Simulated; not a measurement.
# Pt3In3Gd3, a composed functional: a self-consistent calculation at fixed positions

Program: an electronic-structure code (development build), plane waves with its own PAW datasets. The cell is a slab in vacuum. It was generated, and needn't be a real material.

## Input

Lengths are in Å, energies in eV and positions fractional. Keys for the starting density, mixing and convergence are left out.

```yaml
crystal:
  lattice:
    - [7.805389, 0.0, 0.0]
    - [-3.570435, 7.88103, 0.0]
    - [0.0, 0.0, 19.71590504]
  atoms:
    - { symbol: Pt, position: [0.132178, 0.254859, 0.56179353] }
    - { symbol: In, position: [0.82732, 0.925877, 0.53126254] }
    - { symbol: In, position: [0.018257, 0.284644, 0.43681707] }
    - { symbol: In, position: [0.263057, 0.088089, 0.4839732] }
    - { symbol: Gd, position: [0.476817, 0.517636, 0.48364271] }
    - { symbol: Gd, position: [0.059663, 0.649857, 0.48017518] }
    - { symbol: Gd, position: [0.7044, 0.25279, 0.56887599] }
    - { symbol: Pt, position: [0.438504, 0.859816, 0.53456058] }
    - { symbol: Pt, position: [0.708476, 0.349345, 0.43112401] }
kpoints:
  mp_grid: { grid: [3, 3, 1], shift: [0.0, 0.0, 0.0] }
magnetization:
  spin_polarized: false
scf:
  occupations: { method: cold, width: 0.0383 }
hamiltonian:
  pseudopotentials: { kind: paw }
  xc: { exchange: r2scan, correlation: pbe }
efield:
  axis: 3
  dipole_correction: true
  amplitude: -0.038
basis:
  ecutwfc: 500
```

## Result

- Free energy: -82448.2685 eV per cell, -9160.9187 eV per atom (its zero depends on the PAW datasets)
- Energy extrapolated to zero smearing: -82448.2676 eV per cell
- Valence electrons: 147
- k-points at the start of the run: 5
- Spin: not polarised

Electrons near each atom are the smooth valence density's integral over a sphere (radii in Å: Pt 1.40, In 1.40, Gd 1.40). The spheres may overlap, only waves up to 11 Å⁻¹ are summed, and the values aren't ionic charges.

| Atom | Electrons |
|---|---|
| Pt 1 | 16.96 |
| In 2 | 11.33 |
| In 3 | 11.47 |
| In 4 | 11.41 |
| Gd 5 | 15.78 |
| Gd 6 | 15.79 |
| Gd 7 | 15.83 |
| Pt 8 | 16.86 |
| Pt 9 | 16.96 |

Long-wave Fourier components of the smooth valence density, as its integral over the cell times exp(-iG·r), in electrons:

| h k l | d, Å | Re | Im |
|---|---|---|---|
| 0 0 1 | 19.716 | -138 | 2.77 |
| 0 0 2 | 9.858 | 115 | -4.98 |
| 0 1 0 | 7.881 | -7.43 | -31.1 |
| 0 1 1 | 7.318 | 6.65 | 37.3 |
| 0 1 -1 | 7.318 | 6.43 | 15.6 |
| 1 0 0 | 7.110 | 2.08 | 1.82 |
| 1 -1 0 | 6.876 | -12.7 | 5.32 |
| 1 0 1 | 6.688 | 0.46 | -2.78 |
| 1 0 -1 | 6.688 | -3.14 | 2.53 |
| 0 0 3 | 6.572 | -82.1 | 6.19 |
| 1 -1 1 | 6.492 | 3.02 | -3.49 |
| 1 -1 -1 | 6.492 | 18.8 | -6.21 |
| 0 1 2 | 6.156 | -4.26 | -33.6 |
| 0 1 -2 | 6.156 | -4.13 | 6.09 |

This state isn't known to be the ground state.
